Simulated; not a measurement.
# Ru2Se4, PBE: a self-consistent calculation at fixed positions

Program: an electronic-structure code (development build), plane waves with its own PAW datasets. The cell is a known structure type with other elements put in, at an estimated volume. It was generated, and needn't be a real material.

## Input

Lengths are in Å, energies in eV and positions fractional. Keys for the starting density, mixing and convergence are left out.

```yaml
crystal:
  lattice:
    - [5.822879, 0.0, 0.0]
    - [0.0, 5.822879, 0.0]
    - [0.0, 0.0, 4.020516]
  atoms:
    - { symbol: Ru, position: [0.0, 0.0, 0.0] }
    - { symbol: Ru, position: [0.5, 0.5, 0.5] }
    - { symbol: Se, position: [0.3053, 0.3053, 0.0] }
    - { symbol: Se, position: [0.1947, 0.8053, 0.5] }
    - { symbol: Se, position: [0.6947, 0.6947, 0.0] }
    - { symbol: Se, position: [0.8053, 0.1947, 0.5] }
kpoints:
  mp_grid: { grid: [3, 3, 5], shift: [0.0, 0.0, 0.0] }
magnetization:
  spin_polarized: false
scf:
  occupations: { method: fermi_dirac }
  lower_state_search: "off"
hamiltonian:
  pseudopotentials: { kind: paw }
  xc: pbe
basis:
  ecutwfc: 420
```

## Result

- Free energy: -33634.1434 eV per cell, -5605.6906 eV per atom (its zero depends on the PAW datasets)
- Energy extrapolated to zero smearing: -33634.0620 eV per cell
- Valence electrons: 96
- k-points at the start of the run: 9
- Spin: not polarised

Electrons near each atom are the smooth valence density's integral over a sphere (radii in Å: Ru 1.40, Se 1.40). The spheres may overlap, only waves up to 11 Å⁻¹ are summed, and the values aren't ionic charges.

| Atom | Electrons |
|---|---|
| Ru 1 | 15.08 |
| Ru 2 | 15.08 |
| Se 3 | 14.94 |
| Se 4 | 14.94 |
| Se 5 | 14.94 |
| Se 6 | 14.94 |

Long-wave Fourier components of the smooth valence density, as its integral over the cell times exp(-iG·r), in electrons:

| h k l | d, Å | Re | Im |
|---|---|---|---|
| 1 1 0 | 4.117 | 29.8 | 0.00 |
| 1 -1 0 | 4.117 | 29.8 | 0.00 |
| 0 1 1 | 3.308 | 5.19 | 0.00 |
| 0 1 -1 | 3.308 | 5.19 | 0.00 |
| 1 0 1 | 3.308 | 5.19 | 0.00 |
| 1 0 -1 | 3.308 | 5.19 | 0.00 |
| 0 2 0 | 2.911 | -13.9 | 0.00 |
| 2 0 0 | 2.911 | -13.9 | 0.00 |
| 1 1 1 | 2.877 | -37.1 | 0.00 |
| 1 1 -1 | 2.877 | -37.1 | 0.00 |
| 1 -1 1 | 2.877 | 37.1 | 0.00 |
| 1 -1 -1 | 2.877 | 37.1 | 0.00 |
| 1 2 0 | 2.604 | 23.6 | 0.00 |
| 1 -2 0 | 2.604 | -23.6 | 0.00 |

This state isn't known to be the ground state.
